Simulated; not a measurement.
# Pb3La, r2SCAN: a self-consistent calculation at fixed positions

Program: an electronic-structure code (development build), plane waves with its own PAW datasets. The cell is a known structure type with other elements put in, at an estimated volume. It was generated, and needn't be a real material.

## Input

Lengths are in Å, energies in eV and positions fractional. Keys for the starting density, mixing and convergence are left out.

```yaml
crystal:
  lattice:
    - [4.83123, 0.0, 0.0]
    - [0.0, 4.83123, 0.0]
    - [0.0, 0.0, 4.83123]
  atoms:
    - { symbol: Pb, position: [0.0, 0.5, 0.5] }
    - { symbol: Pb, position: [0.5, 0.0, 0.5] }
    - { symbol: Pb, position: [0.5, 0.5, 0.0] }
    - { symbol: La, position: [0.0, 0.0, 0.0] }
kpoints:
  mp_grid: { grid: [4, 4, 4], shift: [0.0, 0.0, 0.0] }
magnetization:
  spin_polarized: false
scf:
  occupations: { method: fermi_dirac, width: 0.0159 }
  lower_state_search: "off"
hamiltonian:
  pseudopotentials: { kind: paw }
  xc: r2scan
basis:
  ecutwfc: 500
```

## Result

- Free energy: -42029.1772 eV per cell, -10507.2943 eV per atom (its zero depends on the PAW datasets)
- Energy extrapolated to zero smearing: -42029.1746 eV per cell
- Valence electrons: 53
- k-points at the start of the run: 10
- Spin: not polarised

Electrons near each atom are the smooth valence density's integral over a sphere (radii in Å: Pb 1.40, La 1.40). The spheres may overlap, only waves up to 11 Å⁻¹ are summed, and the values aren't ionic charges.

| Atom | Electrons |
|---|---|
| Pb 1 | 12.11 |
| Pb 2 | 12.11 |
| Pb 3 | 12.11 |
| La 4 | 8.22 |

Long-wave Fourier components of the smooth valence density, as its integral over the cell times exp(-iG·r), in electrons:

| h k l | d, Å | Re | Im |
|---|---|---|---|
| 0 0 1 | 4.831 | -3.61 | 0.00 |
| 0 1 0 | 4.831 | -3.61 | 0.00 |
| 1 0 0 | 4.831 | -3.61 | 0.00 |
| 0 1 1 | 3.416 | -3.73 | 0.00 |
| 0 1 -1 | 3.416 | -3.73 | 0.00 |
| 1 0 1 | 3.416 | -3.73 | 0.00 |
| 1 0 -1 | 3.416 | -3.73 | 0.00 |
| 1 1 0 | 3.416 | -3.73 | 0.00 |
| 1 -1 0 | 3.416 | -3.73 | 0.00 |
| 1 1 1 | 2.789 | 24.2 | 0.00 |
| 1 1 -1 | 2.789 | 24.2 | 0.00 |
| 1 -1 1 | 2.789 | 24.2 | 0.00 |
| 1 -1 -1 | 2.789 | 24.2 | 0.00 |
| 0 0 2 | 2.416 | 19.7 | 0.00 |

This state isn't known to be the ground state.
